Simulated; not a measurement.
# EuP, r2SCAN +U with spin-orbit coupling: a self-consistent calculation at fixed positions

Program: an electronic-structure code (development build), plane waves with its own PAW datasets. The cell is a known structure type with other elements put in, at an estimated volume. It was generated, and needn't be a real material.

## Input

Lengths are in Å, energies in eV and positions fractional. Keys for the starting density, mixing and convergence are left out.

```yaml
crystal:
  lattice:
    - [0.0, 2.92666659, 2.92666659]
    - [2.92666659, 0.0, 2.92666659]
    - [2.92666659, 2.92666659, 0.0]
  atoms:
    - { symbol: Eu, position: [0.0, 0.0, 0.0] }
    - { symbol: P, position: [0.5, 0.5, 0.5] }
kpoints:
  mp_grid: { grid: [5, 5, 5], shift: [0.0, 0.0, 0.0] }
magnetization:
  noncollinear: true
  spin_orbit: true
scf:
  occupations: { method: fermi_dirac }
hamiltonian:
  pseudopotentials: { kind: paw_fr }
  xc: r2scan
  hubbard:
    projectors: all-electron-ortho-atomic
    sites: [{ species: Eu, l: f, u_eff: 3.41 }]
    double_counting: amf
basis:
  ecutwfc: 500
```

## Result

- Free energy: -9522.7212 eV per cell, -4761.3606 eV per atom (its zero depends on the PAW datasets)
- Energy extrapolated to zero smearing: -9522.7161 eV per cell
- Valence electrons: 22
- k-points at the start of the run: 63 (the crystal's symmetry wasn't imposed)
- Spin: spinor wavefunctions, with every site's spin moment under 0.01 μB

Electrons near each atom are the smooth valence density's integral over a sphere (radii in Å: Eu 1.40, P 1.39). The spheres may overlap, only waves up to 11 Å⁻¹ are summed, and the values aren't ionic charges.

| Atom | Electrons |
|---|---|
| Eu 1 | 14.57 |
| P 2 | 4.59 |

Eigenvalues of the Hubbard occupation matrices (spin and orbital together):

- Eu 1 4f: 0.00 0.00 0.02 0.02 0.03 0.03 0.03 0.03 1.00 1.00 1.00 1.00 1.00 1.00

Long-wave Fourier components of the smooth valence density, as its integral over the cell times exp(-iG·r), in electrons:

| h k l | d, Å | Re | Im |
|---|---|---|---|
| 0 1 0 | 3.379 | 8.12 | 0.00 |
| 1 0 0 | 3.379 | 8.12 | 0.00 |
| 0 0 1 | 3.379 | 8.12 | 0.00 |
| 1 1 1 | 3.379 | 8.12 | 0.00 |
| 0 1 1 | 2.927 | 11.0 | 0.00 |
| 1 0 1 | 2.927 | 11.0 | 0.00 |
| 1 1 0 | 2.927 | 11.0 | 0.00 |
| 1 -1 0 | 2.070 | 6.49 | 0.00 |
| 0 1 -1 | 2.070 | 6.49 | 0.00 |
| 1 0 -1 | 2.070 | 6.49 | 0.00 |
| 1 1 2 | 2.070 | 6.49 | 0.00 |
| 1 2 1 | 2.070 | 6.49 | 0.00 |
| 2 1 1 | 2.070 | 6.49 | 0.00 |
| 1 -1 1 | 1.765 | 4.72 | 0.00 |

A later search on this cell and these settings reached a lower state, so the state above isn't the ground state.
